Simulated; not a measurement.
# PdSe2O8B2, r2SCAN: a self-consistent calculation at fixed positions

Program: an electronic-structure code (development build), plane waves with its own PAW datasets. The cell is a known structure type with other elements put in, then strained and with its atoms displaced. It was generated, and needn't be a real material.

## Input

Lengths are in Å, energies in eV and positions fractional. Keys for the starting density, mixing and convergence are left out.

```yaml
crystal:
  lattice:
    - [4.75661, -0.005977, 0.050998]
    - [1.890924, 5.400404, 0.044781]
    - [0.534573, 1.871598, 6.521305]
  atoms:
    - { symbol: Pd, position: [0.493588, 0.002404, 0.502417] }
    - { symbol: Se, position: [0.111188, 0.684045, 0.714879] }
    - { symbol: Se, position: [0.888413, 0.313127, 0.278683] }
    - { symbol: O, position: [0.261346, 0.775398, 0.500277] }
    - { symbol: O, position: [0.739242, 0.223734, 0.495595] }
    - { symbol: O, position: [0.104586, 0.867088, 0.847221] }
    - { symbol: O, position: [0.893658, 0.128554, 0.144778] }
    - { symbol: O, position: [0.27976, 0.396608, 0.816456] }
    - { symbol: O, position: [0.704064, 0.607175, 0.173608] }
    - { symbol: O, position: [0.212332, 0.305625, 0.34989] }
    - { symbol: O, position: [0.797813, 0.685049, 0.663708] }
    - { symbol: B, position: [0.801411, 0.262968, 0.817088] }
    - { symbol: B, position: [0.195271, 0.735211, 0.186699] }
kpoints:
  mp_grid: { grid: [4, 4, 3], shift: [0.5, 0.0, 0.5] }
magnetization:
  spin_polarized: false
scf:
  occupations: { method: fermi_dirac }
  lower_state_search: "off"
hamiltonian:
  pseudopotentials: { kind: paw }
  xc: r2scan
basis:
  ecutwfc: 500
```

## Result

- Free energy: -22779.5279 eV per cell, -1752.2714 eV per atom (its zero depends on the PAW datasets)
- Energy extrapolated to zero smearing: -22779.5278 eV per cell
- Valence electrons: 104
- k-points at the start of the run: 24
- Spin: not polarised

Electrons near each atom are the smooth valence density's integral over a sphere (radii in Å: Pd 1.40, Se 1.40, O 0.95, B 1.15). The spheres may overlap, only waves up to 11 Å⁻¹ are summed, and the values aren't ionic charges.

| Atom | Electrons |
|---|---|
| Pd 1 | 17.87 |
| Se 2 | 19.77 |
| Se 3 | 19.02 |
| O 4 | 5.96 |
| O 5 | 5.94 |
| O 6 | 5.91 |
| O 7 | 5.87 |
| O 8 | 5.92 |
| O 9 | 5.82 |
| O 10 | 5.91 |
| O 11 | 5.99 |
| B 12 | 1.87 |
| B 13 | 1.87 |

Long-wave Fourier components of the smooth valence density, as its integral over the cell times exp(-iG·r), in electrons:

| h k l | d, Å | Re | Im |
|---|---|---|---|
| 0 0 1 | 6.507 | -25.8 | 0.59 |
| 0 1 0 | 5.186 | 0.77 | -0.22 |
| 0 1 1 | 4.758 | -40.4 | -0.17 |
| 1 0 0 | 4.491 | 14.1 | -0.71 |
| 1 1 0 | 4.103 | 1.95 | -0.14 |
| 1 1 1 | 3.863 | -16.7 | -1.48 |
| 1 0 -1 | 3.712 | -5.28 | 0.99 |
| 1 0 1 | 3.681 | 31.0 | 2.20 |
| 0 1 -1 | 3.594 | 15.8 | 0.67 |
| 0 0 2 | 3.253 | -12.7 | -1.07 |
| 0 1 2 | 3.188 | 41.1 | -0.32 |
| 1 1 -1 | 3.178 | 38.7 | 0.61 |
| 1 -1 0 | 2.960 | -26.1 | -0.50 |
| 1 -1 -1 | 2.881 | 7.12 | 1.36 |

This state isn't known to be the ground state.
